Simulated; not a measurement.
# NaScO2, PBE: a self-consistent calculation at fixed positions

Program: an electronic-structure code (development build), plane waves with its own PAW datasets. The cell is strained, with displaced atoms. It was generated, and needn't be a real material.

## Input

Lengths are in Å, energies in eV and positions fractional. Keys for the starting density, mixing and convergence are left out.

```yaml
crystal:
  lattice:
    - [3.037632, 0.017701, -0.069709]
    - [-1.503487, 2.749383, 0.021644]
    - [-0.12963, -1.864949, 5.320517]
  atoms:
    - { symbol: Na, position: [0.534413, 0.027085, 0.493981] }
    - { symbol: Sc, position: [0.996171, 0.989648, 0.998417] }
    - { symbol: O, position: [0.246924, 0.542972, 0.782777] }
    - { symbol: O, position: [0.760072, 0.509053, 0.212227] }
kpoints:
  mp_grid: { grid: [7, 7, 4], shift: [0.0, 0.0, 0.0] }
magnetization:
  spin_polarized: false
scf:
  occupations: { method: fermi_dirac }
  lower_state_search: "off"
hamiltonian:
  pseudopotentials: { kind: paw }
  xc: pbe
basis:
  ecutwfc: 420
```

## Result

- Free energy: -4763.3196 eV per cell, -1190.8299 eV per atom (its zero depends on the PAW datasets)
- Energy extrapolated to zero smearing: -4763.3196 eV per cell
- Valence electrons: 32
- k-points at the start of the run: 99
- Spin: not polarised

Electrons near each atom are the smooth valence density's integral over a sphere (radii in Å: Na 1.40, Sc 1.40, O 0.95). The spheres may overlap, only waves up to 11 Å⁻¹ are summed, and the values aren't ionic charges.

| Atom | Electrons |
|---|---|
| Na 1 | 8.60 |
| Sc 2 | 10.16 |
| O 3 | 5.74 |
| O 4 | 5.74 |

Long-wave Fourier components of the smooth valence density, as the integral over the cell of the density times exp(-iG·r), in electrons:

| h k l | d, Å | Re | Im |
|---|---|---|---|
| 0 0 1 | 5.307 | 3.35 | -0.17 |
| 0 1 -1 | 2.722 | -1.46 | 1.82 |
| 0 0 2 | 2.654 | 4.46 | 0.35 |
| 1 -1 0 | 2.626 | -1.93 | -0.12 |
| 1 0 0 | 2.616 | -0.22 | 1.48 |
| 0 1 0 | 2.599 | 3.66 | 0.64 |
| 1 0 -1 | 2.567 | 3.68 | -1.19 |
| 1 -1 1 | 2.486 | 3.69 | -1.45 |
| 0 1 -2 | 2.277 | 17.2 | -2.53 |
| 1 -1 -1 | 2.241 | 17.0 | 0.12 |
| 1 0 1 | 2.174 | 16.8 | -0.89 |
| 1 0 -2 | 2.093 | -3.94 | 1.77 |
| 0 1 1 | 2.075 | -3.20 | 1.36 |
| 1 -1 2 | 2.001 | -3.00 | -0.56 |

This state isn't known to be the ground state.
